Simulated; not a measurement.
# CRu2B2GaSi, revPBE: a self-consistent calculation at fixed positions

Program: an electronic-structure code (development build), plane waves with its own PAW datasets. The cell is a crystal's, with a point defect. It was generated, and needn't be a real material.

## Input

Lengths are in Å, energies in eV and positions fractional. Keys for the starting density, mixing and convergence are left out.

```yaml
crystal:
  lattice:
    - [-0.050201, 3.937765, -0.023229]
    - [3.791267, -0.050201, -0.037273]
    - [1.919881, 1.974536, -5.170066]
  atoms:
    - { symbol: C, position: [0.982247, 0.016941, 0.006731] }
    - { symbol: Ru, position: [0.726153, 0.22391, 0.528588] }
    - { symbol: Ru, position: [0.251546, 0.774887, 0.459838] }
    - { symbol: B, position: [0.164692, 0.136844, 0.71237] }
    - { symbol: B, position: [0.833552, 0.857478, 0.322547] }
    - { symbol: Ga, position: [0.450655, 0.514974, 0.99092] }
    - { symbol: Si, position: [0.527653, 0.962526, 0.069689] }
kpoints:
  mp_grid: { grid: [5, 5, 4], shift: [0.5, 0.0, 0.5] }
magnetization:
  spin_polarized: false
scf:
  occupations: { method: fermi_dirac }
  lower_state_search: "off"
hamiltonian:
  pseudopotentials: { kind: paw }
  xc: revpbe
basis:
  ecutwfc: 420
```

## Result

- Free energy: -16751.1987 eV per cell, -2393.0284 eV per atom (its zero depends on the PAW datasets)
- Energy extrapolated to zero smearing: -16751.1363 eV per cell
- Valence electrons: 59
- k-points at the start of the run: 50
- Spin: not polarised

Electrons near each atom are the smooth valence density's integral over a sphere (radii in Å: C 1.06, Ru 1.40, B 1.15, Ga 1.40, Si 1.40). The spheres may overlap, only waves up to 11 Å⁻¹ are summed, and the values aren't ionic charges.

| Atom | Electrons |
|---|---|
| C 1 | 4.33 |
| Ru 2 | 15.52 |
| Ru 3 | 15.88 |
| B 4 | 3.36 |
| B 5 | 3.57 |
| Ga 6 | 12.67 |
| Si 7 | 5.79 |

Long-wave Fourier components of the smooth valence density, as its integral over the cell times exp(-iG·r), in electrons:

| h k l | d, Å | Re | Im |
|---|---|---|---|
| 0 0 1 | 5.139 | -10.7 | -1.45 |
| 1 0 1 | 3.691 | -8.80 | -2.88 |
| 1 0 0 | 3.661 | -8.52 | -2.52 |
| 0 1 1 | 3.579 | -2.44 | -0.50 |
| 0 1 0 | 3.533 | 0.34 | 1.08 |
| 1 -1 0 | 2.767 | -6.10 | 3.04 |
| 1 1 1 | 2.695 | -5.38 | 0.35 |
| 1 0 2 | 2.600 | -2.18 | -1.36 |
| 0 0 2 | 2.569 | 24.0 | 1.75 |
| 1 0 -1 | 2.569 | -3.91 | -1.98 |
| 0 1 2 | 2.567 | -12.3 | -0.83 |
| 0 1 -1 | 2.517 | -13.5 | 1.42 |
| 1 -1 -1 | 2.442 | 23.2 | 3.50 |
| 1 -1 1 | 2.430 | 23.0 | 5.87 |

This state isn't known to be the ground state.
